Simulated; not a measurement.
# Ni6O8, a composed functional: a self-consistent calculation at fixed positions

Program: an electronic-structure code (development build), plane waves with its own PAW datasets. The cell is a known structure type with other elements put in, at an estimated volume. It was generated, and needn't be a real material.

## Input

Lengths are in Å, energies in eV and positions fractional. Keys for the starting density, mixing and convergence are left out.

```yaml
crystal:
  lattice:
    - [0.0, 4.030174, 4.030174]
    - [4.030174, 0.0, 4.030174]
    - [4.030174, 4.030174, 0.0]
  atoms:
    - { symbol: Ni, position: [0.125, 0.125, 0.125], spin: 2.0 }
    - { symbol: Ni, position: [0.875, 0.875, 0.875], spin: -2.0 }
    - { symbol: Ni, position: [0.5, 0.5, 0.5], spin: 2.0 }
    - { symbol: Ni, position: [0.0, 0.5, 0.5], spin: -2.0 }
    - { symbol: Ni, position: [0.5, 0.5, 0.0], spin: 2.0 }
    - { symbol: Ni, position: [0.5, 0.0, 0.5], spin: -2.0 }
    - { symbol: O, position: [0.2627, 0.2627, 0.2627] }
    - { symbol: O, position: [0.2881, 0.7373, 0.7373] }
    - { symbol: O, position: [0.2627, 0.2627, 0.7119] }
    - { symbol: O, position: [0.7373, 0.2881, 0.7373] }
    - { symbol: O, position: [0.7119, 0.2627, 0.2627] }
    - { symbol: O, position: [0.7373, 0.7373, 0.7373] }
    - { symbol: O, position: [0.2627, 0.7119, 0.2627] }
    - { symbol: O, position: [0.7373, 0.7373, 0.2881] }
kpoints:
  mp_grid: { grid: [4, 4, 4], shift: [0.0, 0.0, 0.0] }
magnetization:
  spin_polarized: true
scf:
  occupations: { method: fermi_dirac, width: 0.0365 }
hamiltonian:
  pseudopotentials: { kind: paw }
  xc: { exchange: { b88: 0.83, pbe: 0.17 }, correlation: lyp }
basis:
  ecutwfc: 420
```

## Result

- Free energy: -39626.9474 eV per cell, -2830.4962 eV per atom (its zero depends on the PAW datasets)
- Energy extrapolated to zero smearing: -39626.9308 eV per cell
- Valence electrons: 156
- k-points at the start of the run: 18
- Spin: collinear
- Total spin moment of the cell: about 0.0 μB

Electrons near each atom are the smooth valence density's integral over a sphere (radii in Å: Ni 1.38, O 0.95). The spheres may overlap, only waves up to 11 Å⁻¹ are summed, and the values aren't ionic charges. The spin moments are the program's own, from other spheres that don't overlap.

| Atom | Electrons | Spin moment, μB |
|---|---|---|
| Ni 1 | 17.93 | -1.13 |
| Ni 2 | 17.93 | -1.13 |
| Ni 3 | 18.67 | 0.59 |
| Ni 4 | 18.67 | 0.59 |
| Ni 5 | 18.67 | 0.59 |
| Ni 6 | 18.67 | 0.59 |
| O 7 | 5.72 | -0.01 |
| O 8 | 5.72 | -0.01 |
| O 9 | 5.72 | -0.01 |
| O 10 | 5.72 | -0.01 |
| O 11 | 5.72 | -0.01 |
| O 12 | 5.72 | -0.01 |
| O 13 | 5.72 | -0.01 |
| O 14 | 5.72 | -0.01 |

Long-wave Fourier components of the smooth valence density, as its integral over the cell times exp(-iG·r), in electrons:

| h k l | d, Å | Re | Im |
|---|---|---|---|
| 0 0 1 | 4.654 | -14.2 | 0.00 |
| 0 1 0 | 4.654 | -14.2 | 0.00 |
| 1 0 0 | 4.654 | -14.2 | 0.00 |
| 1 1 1 | 4.654 | 14.2 | 0.00 |
| 0 1 -1 | 2.850 | 27.1 | 0.00 |
| 1 0 -1 | 2.850 | 27.1 | 0.00 |
| 1 1 2 | 2.850 | -27.1 | 0.00 |
| 1 2 1 | 2.850 | -27.1 | 0.00 |
| 1 -1 0 | 2.850 | 27.1 | 0.00 |
| 2 1 1 | 2.850 | -27.1 | 0.00 |
| 1 1 -1 | 2.430 | 39.9 | 0.00 |
| 1 2 0 | 2.430 | -39.9 | 0.00 |
| 1 2 2 | 2.430 | -39.9 | 0.00 |
| 2 1 0 | 2.430 | -39.9 | 0.00 |

This state isn't known to be the ground state.
